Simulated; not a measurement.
# GeZn, a composed functional: a self-consistent calculation at fixed positions

Program: an electronic-structure code (development build), plane waves with its own PAW datasets. The cell is a known structure type with other elements put in, then strained and with its atoms displaced. It was generated, and needn't be a real material.

## Input

Lengths are in Å, energies in eV and positions fractional. Keys for the starting density, mixing and convergence are left out.

```yaml
crystal:
  lattice:
    - [-0.006276, 2.608747, 2.577157]
    - [2.649344, -0.004647, 2.575527]
    - [2.651913, 2.609687, -0.007216]
  atoms:
    - { symbol: Ge, position: [0.248256, 0.236402, 0.245774] }
    - { symbol: Zn, position: [0.025307, 0.979449, 0.991331] }
kpoints:
  mp_grid: { grid: [6, 6, 6], shift: [0.5, 0.5, 0.5] }
magnetization:
  spin_polarized: false
scf:
  occupations: { method: fermi_dirac }
  lower_state_search: "off"
hamiltonian:
  pseudopotentials: { kind: paw }
  xc: { exchange: slater, correlation: none }
basis:
  ecutwfc: 420
```

## Result

- Free energy: -7309.6812 eV per cell, -3654.8406 eV per atom (its zero depends on the PAW datasets)
- Energy extrapolated to zero smearing: -7309.6650 eV per cell
- Valence electrons: 26
- k-points at the start of the run: 108
- Spin: not polarised

Electrons near each atom are the smooth valence density's integral over a sphere (radii in Å: Ge 1.40, Zn 1.40). The spheres may overlap, only waves up to 11 Å⁻¹ are summed, and the values aren't ionic charges.

| Atom | Electrons |
|---|---|
| Ge 1 | 13.32 |
| Zn 2 | 11.90 |

Long-wave Fourier components of the smooth valence density, as its integral over the cell times exp(-iG·r), in electrons:

| h k l | d, Å | Re | Im |
|---|---|---|---|
| 0 0 1 | 3.023 | 8.66 | -9.21 |
| 1 0 0 | 3.022 | 8.43 | -11.0 |
| 0 1 0 | 3.019 | 9.17 | -8.54 |
| 1 1 1 | 3.012 | 7.20 | 9.76 |
| 0 1 1 | 2.654 | -1.24 | 0.42 |
| 1 0 1 | 2.611 | -1.19 | -1.14 |
| 1 1 0 | 2.580 | -1.11 | -1.08 |
| 1 -1 0 | 1.863 | 12.5 | -2.19 |
| 1 1 2 | 1.860 | 12.6 | 1.48 |
| 1 0 -1 | 1.853 | 12.6 | -1.35 |
| 1 2 1 | 1.847 | 12.4 | 2.30 |
| 0 1 -1 | 1.837 | 12.6 | 0.83 |
| 2 1 1 | 1.833 | 12.5 | 0.12 |
| 1 -1 -1 | 1.595 | 5.36 | 4.21 |

This state isn't known to be the ground state.
